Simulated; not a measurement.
# Rh3Zr, PBE: a self-consistent calculation at fixed positions

Program: an electronic-structure code (development build), plane waves with its own PAW datasets. The cell is a known structure type with other elements put in, at an estimated volume. It was generated, and needn't be a real material.

## Input

Lengths are in Å, energies in eV and positions fractional. Keys for the starting density, mixing and convergence are left out.

```yaml
crystal:
  lattice:
    - [3.870884, 0.0, 0.0]
    - [0.0, 3.870884, 0.0]
    - [0.0, 0.0, 3.870884]
  atoms:
    - { symbol: Rh, position: [0.0, 0.5, 0.5] }
    - { symbol: Rh, position: [0.5, 0.0, 0.5] }
    - { symbol: Rh, position: [0.5, 0.5, 0.0] }
    - { symbol: Zr, position: [0.0, 0.0, 0.0] }
kpoints:
  mp_grid: { grid: [5, 5, 5], shift: [0.0, 0.0, 0.0] }
magnetization:
  spin_polarized: false
scf:
  occupations: { method: fermi_dirac, width: 0.0381 }
  lower_state_search: "off"
hamiltonian:
  pseudopotentials: { kind: paw }
  xc: pbe
basis:
  ecutwfc: 420
```

## Result

- Free energy: -23395.0933 eV per cell, -5848.7733 eV per atom (its zero depends on the PAW datasets)
- Energy extrapolated to zero smearing: -23395.0799 eV per cell
- Valence electrons: 63
- k-points at the start of the run: 10
- Spin: not polarised

Electrons near each atom are the smooth valence density's integral over a sphere (radii in Å: Rh 1.40, Zr 1.40). The spheres may overlap, only waves up to 11 Å⁻¹ are summed, and the values aren't ionic charges.

| Atom | Electrons |
|---|---|
| Rh 1 | 16.52 |
| Rh 2 | 16.52 |
| Rh 3 | 16.52 |
| Zr 4 | 10.41 |

Long-wave Fourier components of the smooth valence density, as its integral over the cell times exp(-iG·r), in electrons:

| h k l | d, Å | Re | Im |
|---|---|---|---|
| 0 0 1 | 3.871 | -5.11 | 0.00 |
| 0 1 0 | 3.871 | -5.11 | 0.00 |
| 1 0 0 | 3.871 | -5.11 | 0.00 |
| 0 1 1 | 2.737 | -4.56 | 0.00 |
| 0 1 -1 | 2.737 | -4.56 | 0.00 |
| 1 0 1 | 2.737 | -4.56 | 0.00 |
| 1 0 -1 | 2.737 | -4.56 | 0.00 |
| 1 1 0 | 2.737 | -4.56 | 0.00 |
| 1 -1 0 | 2.737 | -4.56 | 0.00 |
| 1 1 1 | 2.235 | 27.2 | 0.00 |
| 1 1 -1 | 2.235 | 27.2 | 0.00 |
| 1 -1 1 | 2.235 | 27.2 | 0.00 |
| 1 -1 -1 | 2.235 | 27.2 | 0.00 |
| 0 0 2 | 1.935 | 21.8 | 0.00 |

This state isn't known to be the ground state.
